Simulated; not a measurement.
# HfGe6Fe6, PBE: a self-consistent calculation at fixed positions

Program: an electronic-structure code (development build), plane waves with its own PAW datasets. The cell is strained, with displaced atoms. It was generated, and needn't be a real material.

## Input

Lengths are in Å, energies in eV and positions fractional. Keys for the starting density, mixing and convergence are left out.

```yaml
crystal:
  lattice:
    - [5.071643, -0.009836, -0.015548]
    - [-2.544339, 4.38911, 0.003803]
    - [-0.024799, -0.007314, 8.03293]
  atoms:
    - { symbol: Hf, position: [0.021901, 0.959188, 0.98891] }
    - { symbol: Ge, position: [0.290155, 0.643363, 0.496874] }
    - { symbol: Ge, position: [0.686392, 0.302856, 0.532081] }
    - { symbol: Ge, position: [0.348138, 0.681089, 0.975475] }
    - { symbol: Ge, position: [0.642893, 0.338292, 0.994791] }
    - { symbol: Ge, position: [0.0787, 0.032249, 0.332563] }
    - { symbol: Ge, position: [0.993009, 0.032873, 0.658484] }
    - { symbol: Fe, position: [0.483331, 0.038171, 0.261522] }
    - { symbol: Fe, position: [0.501848, 0.535511, 0.298159] }
    - { symbol: Fe, position: [0.981038, 0.49629, 0.248329] }
    - { symbol: Fe, position: [0.998412, 0.513763, 0.745762] }
    - { symbol: Fe, position: [0.518791, 0.46322, 0.735252] }
    - { symbol: Fe, position: [0.417924, 0.949174, 0.762279] }
kpoints:
  mp_grid: { grid: [4, 4, 3], shift: [0.0, 0.5, 0.0] }
magnetization:
  spin_polarized: false
scf:
  occupations: { method: fermi_dirac }
  lower_state_search: "off"
hamiltonian:
  pseudopotentials: { kind: paw }
  xc: pbe
basis:
  ecutwfc: 420
```

## Result

- Free energy: -68372.3968 eV per cell, -5259.4151 eV per atom (its zero depends on the PAW datasets)
- Energy extrapolated to zero smearing: -68372.1018 eV per cell
- Valence electrons: 206
- k-points at the start of the run: 24
- Spin: not polarised

Electrons near each atom are the smooth valence density's integral over a sphere (radii in Å: Hf 1.40, Ge 1.40, Fe 1.40). The spheres may overlap, only waves up to 11 Å⁻¹ are summed, and the values aren't ionic charges.

| Atom | Electrons |
|---|---|
| Hf 1 | 24.05 |
| Ge 2 | 13.47 |
| Ge 3 | 13.54 |
| Ge 4 | 13.44 |
| Ge 5 | 13.35 |
| Ge 6 | 13.40 |
| Ge 7 | 13.14 |
| Fe 8 | 16.21 |
| Fe 9 | 16.03 |
| Fe 10 | 15.97 |
| Fe 11 | 16.54 |
| Fe 12 | 16.31 |
| Fe 13 | 16.56 |

Long-wave Fourier components of the smooth valence density, as its integral over the cell times exp(-iG·r), in electrons:

| h k l | d, Å | Re | Im |
|---|---|---|---|
| 0 0 1 | 8.033 | 4.57 | 6.73 |
| 1 -1 0 | 4.397 | -10.5 | -19.7 |
| 0 1 0 | 4.384 | -6.28 | 1.30 |
| 1 0 0 | 4.383 | -3.96 | -13.4 |
| 0 0 2 | 4.016 | -23.1 | 10.5 |
| 1 -1 -1 | 3.865 | 6.83 | -8.51 |
| 1 0 -1 | 3.857 | 8.57 | -2.03 |
| 0 1 -1 | 3.851 | 15.5 | 10.6 |
| 1 -1 1 | 3.850 | 9.31 | -12.2 |
| 0 1 1 | 3.845 | 11.1 | 8.18 |
| 1 0 1 | 3.837 | 6.91 | 0.87 |
| 1 -1 -2 | 2.972 | 12.4 | 0.12 |
| 1 0 -2 | 2.970 | -1.31 | 10.9 |
| 0 1 -2 | 2.964 | 20.1 | 3.26 |

This state isn't known to be the ground state.
